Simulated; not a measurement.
# Nb6Bi2, PBE: a self-consistent calculation at fixed positions

Program: an electronic-structure code (development build), plane waves with its own PAW datasets. The cell is a known structure type with other elements put in, then strained and with its atoms displaced. It was generated, and needn't be a real material.

## Input

Lengths are in Å, energies in eV and positions fractional. Keys for the starting density, mixing and convergence are left out.

```yaml
crystal:
  lattice:
    - [5.324582, -0.028874, -0.025915]
    - [-0.028874, 5.416678, -0.025087]
    - [-0.025915, -0.025087, 5.462446]
  atoms:
    - { symbol: Nb, position: [0.264662, 0.000253, 0.509791] }
    - { symbol: Nb, position: [0.496121, 0.734441, 0.005208] }
    - { symbol: Nb, position: [0.757029, 0.016977, 0.499293] }
    - { symbol: Nb, position: [0.520077, 0.252114, 0.001762] }
    - { symbol: Nb, position: [0.999372, 0.507669, 0.762833] }
    - { symbol: Nb, position: [0.985297, 0.499497, 0.258821] }
    - { symbol: Bi, position: [0.998876, 0.999142, 0.986803] }
    - { symbol: Bi, position: [0.482776, 0.500719, 0.504728] }
kpoints:
  mp_grid: { grid: [4, 4, 4], shift: [0.0, 0.5, 0.0] }
magnetization:
  spin_polarized: false
scf:
  occupations: { method: fermi_dirac }
  lower_state_search: "off"
hamiltonian:
  pseudopotentials: { kind: paw }
  xc: pbe
basis:
  ecutwfc: 420
```

## Result

- Free energy: -52106.4416 eV per cell, -6513.3052 eV per atom (its zero depends on the PAW datasets)
- Energy extrapolated to zero smearing: -52106.3689 eV per cell
- Valence electrons: 108
- k-points at the start of the run: 32
- Spin: not polarised

Electrons near each atom are the smooth valence density's integral over a sphere (radii in Å: Nb 1.40, Bi 1.40). The spheres may overlap, only waves up to 11 Å⁻¹ are summed, and the values aren't ionic charges.

| Atom | Electrons |
|---|---|
| Nb 1 | 11.41 |
| Nb 2 | 11.39 |
| Nb 3 | 11.40 |
| Nb 4 | 11.40 |
| Nb 5 | 11.39 |
| Nb 6 | 11.37 |
| Bi 7 | 13.12 |
| Bi 8 | 13.13 |

Long-wave Fourier components of the smooth valence density, as the integral over the cell of the density times exp(-iG·r), in electrons:

| h k l | d, Å | Re | Im |
|---|---|---|---|
| 0 0 1 | 5.462 | 0.25 | 1.48 |
| 0 1 0 | 5.416 | -1.23 | -0.60 |
| 1 0 0 | 5.324 | -0.40 | 0.91 |
| 0 1 -1 | 3.864 | 1.63 | -0.13 |
| 1 0 -1 | 3.831 | 1.76 | 1.05 |
| 0 1 1 | 3.828 | 1.09 | 2.01 |
| 1 -1 0 | 3.818 | 0.84 | -0.05 |
| 1 0 1 | 3.794 | 4.46 | 2.78 |
| 1 1 0 | 3.776 | 5.22 | 0.62 |
| 1 -1 -1 | 3.130 | 0.35 | -1.80 |
| 1 -1 1 | 3.128 | 1.01 | -0.05 |
| 1 1 -1 | 3.126 | 2.04 | -1.49 |
| 1 1 1 | 3.087 | 0.59 | 0.16 |
| 0 0 2 | 2.731 | 26.3 | 1.15 |

This state isn't known to be the ground state.
